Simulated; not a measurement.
# Eu2Sb2O8, PBE: a self-consistent calculation at fixed positions

Program: an electronic-structure code (development build), plane waves with its own PAW datasets. The cell is a known structure type with other elements put in, then strained and with its atoms displaced. It was generated, and needn't be a real material.

## Input

Lengths are in Å, energies in eV and positions fractional. Keys for the starting density, mixing and convergence are left out.

```yaml
crystal:
  lattice:
    - [-3.699864, 3.622774, 3.192323]
    - [3.73975, -3.626983, 3.241858]
    - [3.89822, 3.825338, -3.19705]
  atoms:
    - { symbol: Eu, position: [0.845236, 0.093417, 0.721531] }
    - { symbol: Eu, position: [0.117428, 0.865128, 0.236097] }
    - { symbol: Sb, position: [0.611561, 0.359004, 0.246598] }
    - { symbol: Sb, position: [0.359992, 0.610271, 0.716032] }
    - { symbol: O, position: [0.282153, 0.221535, 0.068477] }
    - { symbol: O, position: [0.227495, 0.653281, 0.956558] }
    - { symbol: O, position: [0.637824, 0.186039, 0.438838] }
    - { symbol: O, position: [0.193573, 0.262653, 0.559011] }
    - { symbol: O, position: [0.717002, 0.790823, 0.906406] }
    - { symbol: O, position: [0.804413, 0.726315, 0.437881] }
    - { symbol: O, position: [0.363793, 0.810866, 0.598041] }
    - { symbol: O, position: [0.817087, 0.370921, 0.07396] }
kpoints:
  mp_grid: { grid: [4, 4, 4], shift: [0.0, 0.5, 0.5] }
magnetization:
  spin_polarized: false
scf:
  occupations: { method: fermi_dirac }
  lower_state_search: "off"
hamiltonian:
  pseudopotentials: { kind: paw }
  xc: pbe
basis:
  ecutwfc: 420
```

## Result

- Free energy: -35027.7224 eV per cell, -2918.9769 eV per atom (its zero depends on the PAW datasets)
- Energy extrapolated to zero smearing: -35026.8921 eV per cell
- Valence electrons: 112
- k-points at the start of the run: 32
- Spin: not polarised

Electrons near each atom are the smooth valence density's integral over a sphere (radii in Å: Eu 1.40, Sb 1.40, O 0.95). The spheres may overlap, only waves up to 11 Å⁻¹ are summed, and the values aren't ionic charges.

| Atom | Electrons |
|---|---|
| Eu 1 | 14.66 |
| Eu 2 | 14.59 |
| Sb 3 | 15.02 |
| Sb 4 | 15.67 |
| O 5 | 5.91 |
| O 6 | 5.68 |
| O 7 | 5.79 |
| O 8 | 5.83 |
| O 9 | 5.83 |
| O 10 | 5.75 |
| O 11 | 6.06 |
| O 12 | 5.71 |

Long-wave Fourier components of the smooth valence density, as its integral over the cell times exp(-iG·r), in electrons:

| h k l | d, Å | Re | Im |
|---|---|---|---|
| 0 0 1 | 5.473 | -3.44 | 0.40 |
| 1 -1 0 | 5.192 | -0.97 | 0.97 |
| 0 1 0 | 4.948 | 1.69 | 1.48 |
| 1 0 -1 | 4.889 | 1.34 | 0.17 |
| 0 1 -1 | 4.871 | 1.99 | -1.15 |
| 1 0 0 | 4.862 | -1.83 | 0.18 |
| 1 -1 -1 | 3.815 | 48.8 | -5.16 |
| 1 -1 1 | 3.720 | -49.4 | -3.24 |
| 1 1 -1 | 3.217 | -0.27 | -0.57 |
| 0 1 1 | 3.067 | -12.8 | 2.98 |
| 1 0 -2 | 3.041 | 14.0 | -0.86 |
| 1 0 1 | 3.021 | 6.83 | -3.78 |
| 0 1 -2 | 3.012 | 5.92 | -2.36 |
| 1 -2 0 | 2.967 | 7.74 | 1.44 |

This state isn't known to be the ground state.
